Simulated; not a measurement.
# BiAgCs2Cl6, PBEsol: a self-consistent calculation at fixed positions

Program: an electronic-structure code (development build), plane waves with its own PAW datasets. The cell is a known structure type with other elements put in, at an estimated volume. It was generated, and needn't be a real material.

## Input

Lengths are in Å, energies in eV and positions fractional. Keys for the starting density, mixing and convergence are left out.

```yaml
crystal:
  lattice:
    - [0.0, 5.44499, 5.44499]
    - [5.44499, 0.0, 5.44499]
    - [5.44499, 5.44499, 0.0]
  atoms:
    - { symbol: Bi, position: [0.0, 0.0, 0.0] }
    - { symbol: Ag, position: [0.5, 0.5, 0.5] }
    - { symbol: Cs, position: [0.25, 0.25, 0.25] }
    - { symbol: Cs, position: [0.75, 0.75, 0.75] }
    - { symbol: Cl, position: [0.25055, 0.74945, 0.25055] }
    - { symbol: Cl, position: [0.25055, 0.74945, 0.74945] }
    - { symbol: Cl, position: [0.74945, 0.25055, 0.74945] }
    - { symbol: Cl, position: [0.74945, 0.25055, 0.25055] }
    - { symbol: Cl, position: [0.25055, 0.25055, 0.74945] }
    - { symbol: Cl, position: [0.74945, 0.74945, 0.25055] }
kpoints:
  mp_grid: { grid: [3, 3, 3], shift: [0.0, 0.0, 0.0] }
magnetization:
  spin_polarized: false
scf:
  occupations: { method: fermi_dirac }
  lower_state_search: "off"
hamiltonian:
  pseudopotentials: { kind: paw }
  xc: pbesol
basis:
  ecutwfc: 420
```

## Result

- Free energy: -37314.0112 eV per cell, -3731.4011 eV per atom (its zero depends on the PAW datasets)
- Energy extrapolated to zero smearing: -37314.0112 eV per cell
- Valence electrons: 94
- k-points at the start of the run: 4
- Spin: not polarised

Electrons near each atom are the smooth valence density's integral over a sphere (radii in Å: Bi 1.40, Ag 1.40, Cs 1.40, Cl 1.28). The spheres may overlap, only waves up to 11 Å⁻¹ are summed, and the values aren't ionic charges.

| Atom | Electrons |
|---|---|
| Bi 1 | 12.57 |
| Ag 2 | 17.86 |
| Cs 3 | 6.67 |
| Cs 4 | 6.67 |
| Cl 5 | 6.17 |
| Cl 6 | 6.17 |
| Cl 7 | 6.17 |
| Cl 8 | 6.17 |
| Cl 9 | 6.17 |
| Cl 10 | 6.17 |

Long-wave Fourier components of the smooth valence density, as its integral over the cell times exp(-iG·r), in electrons:

| h k l | d, Å | Re | Im |
|---|---|---|---|
| 0 0 1 | 6.287 | -4.77 | 0.00 |
| 0 1 0 | 6.287 | -4.77 | 0.00 |
| 1 0 0 | 6.287 | -4.77 | 0.00 |
| 1 1 1 | 6.287 | -4.77 | 0.00 |
| 0 1 1 | 5.445 | 27.4 | 0.00 |
| 1 0 1 | 5.445 | 27.4 | 0.00 |
| 1 1 0 | 5.445 | 27.4 | 0.00 |
| 0 1 -1 | 3.850 | 23.8 | 0.00 |
| 1 0 -1 | 3.850 | 23.8 | 0.00 |
| 1 1 2 | 3.850 | 23.8 | 0.00 |
| 1 2 1 | 3.850 | 23.8 | 0.00 |
| 1 -1 0 | 3.850 | 23.8 | 0.00 |
| 2 1 1 | 3.850 | 23.8 | 0.00 |
| 0 1 2 | 3.284 | -4.87 | 0.00 |

This state isn't known to be the ground state.
